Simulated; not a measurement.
# Al2HgSe4, a composed functional: a self-consistent calculation at fixed positions

Program: an electronic-structure code (development build), plane waves with its own PAW datasets. The cell is strained, with displaced atoms. It was generated, and needn't be a real material.

## Input

Lengths are in Å, energies in eV and positions fractional. Keys for the starting density, mixing and convergence are left out.

```yaml
crystal:
  lattice:
    - [0.075501, 5.573369, -0.218371]
    - [5.479065, 0.075501, 0.049303]
    - [2.7309, 3.029875, -5.429008]
  atoms:
    - { symbol: Al, position: [0.731394, 0.230034, 0.511825] }
    - { symbol: Hg, position: [0.987278, 0.983288, 0.00311] }
    - { symbol: Se, position: [0.386144, 0.394704, 0.744956] }
    - { symbol: Se, position: [0.605229, 0.107112, 0.296084] }
    - { symbol: Se, position: [0.842335, 0.850701, 0.727903] }
    - { symbol: Se, position: [0.140955, 0.580886, 0.252096] }
    - { symbol: Al, position: [0.52208, 0.524632, 0.962219] }
kpoints:
  mp_grid: { grid: [4, 4, 4], shift: [0.5, 0.0, 0.5] }
magnetization:
  spin_polarized: false
scf:
  occupations: { method: gaussian, width: 0.1757 }
  lower_state_search: "off"
hamiltonian:
  pseudopotentials: { kind: paw }
  xc: { exchange: { pbe: 0.19, rpw86: 0.81 }, correlation: vwn5 }
basis:
  ecutwfc: 420
```

## Result

- Free energy: -37235.6060 eV per cell, -5319.3723 eV per atom (its zero depends on the PAW datasets)
- Energy extrapolated to zero smearing: -37235.6060 eV per cell
- Valence electrons: 90
- k-points at the start of the run: 32
- Spin: not polarised

Electrons near each atom are the smooth valence density's integral over a sphere (radii in Å: Al 1.40, Hg 1.40, Se 1.40). The spheres may overlap, only waves up to 11 Å⁻¹ are summed, and the values aren't ionic charges.

| Atom | Electrons |
|---|---|
| Al 1 | 2.69 |
| Hg 2 | 18.76 |
| Se 3 | 15.36 |
| Se 4 | 15.32 |
| Se 5 | 15.48 |
| Se 6 | 15.35 |
| Al 7 | 2.92 |

Long-wave Fourier components of the smooth valence density, as its integral over the cell times exp(-iG·r), in electrons:

| h k l | d, Å | Re | Im |
|---|---|---|---|
| 0 0 1 | 5.332 | 10.3 | 0.55 |
| 1 0 1 | 5.095 | 12.4 | -5.57 |
| 0 1 0 | 4.910 | 11.1 | 1.27 |
| 0 1 1 | 4.834 | 7.00 | 2.76 |
| 1 0 0 | 4.779 | 9.63 | 3.18 |
| 1 1 1 | 3.958 | 16.2 | -0.42 |
| 1 -1 0 | 3.847 | 15.5 | 5.49 |
| 1 1 2 | 3.243 | 17.7 | -40.8 |
| 1 -1 1 | 3.225 | 18.9 | 44.0 |
| 1 1 0 | 3.117 | 7.41 | 45.9 |
| 1 0 2 | 3.106 | 13.7 | -3.83 |
| 1 -1 -1 | 3.025 | 12.3 | -43.0 |
| 0 1 -1 | 3.008 | 12.2 | 3.89 |
| 0 1 2 | 2.956 | 22.2 | 2.16 |

This state isn't known to be the ground state.
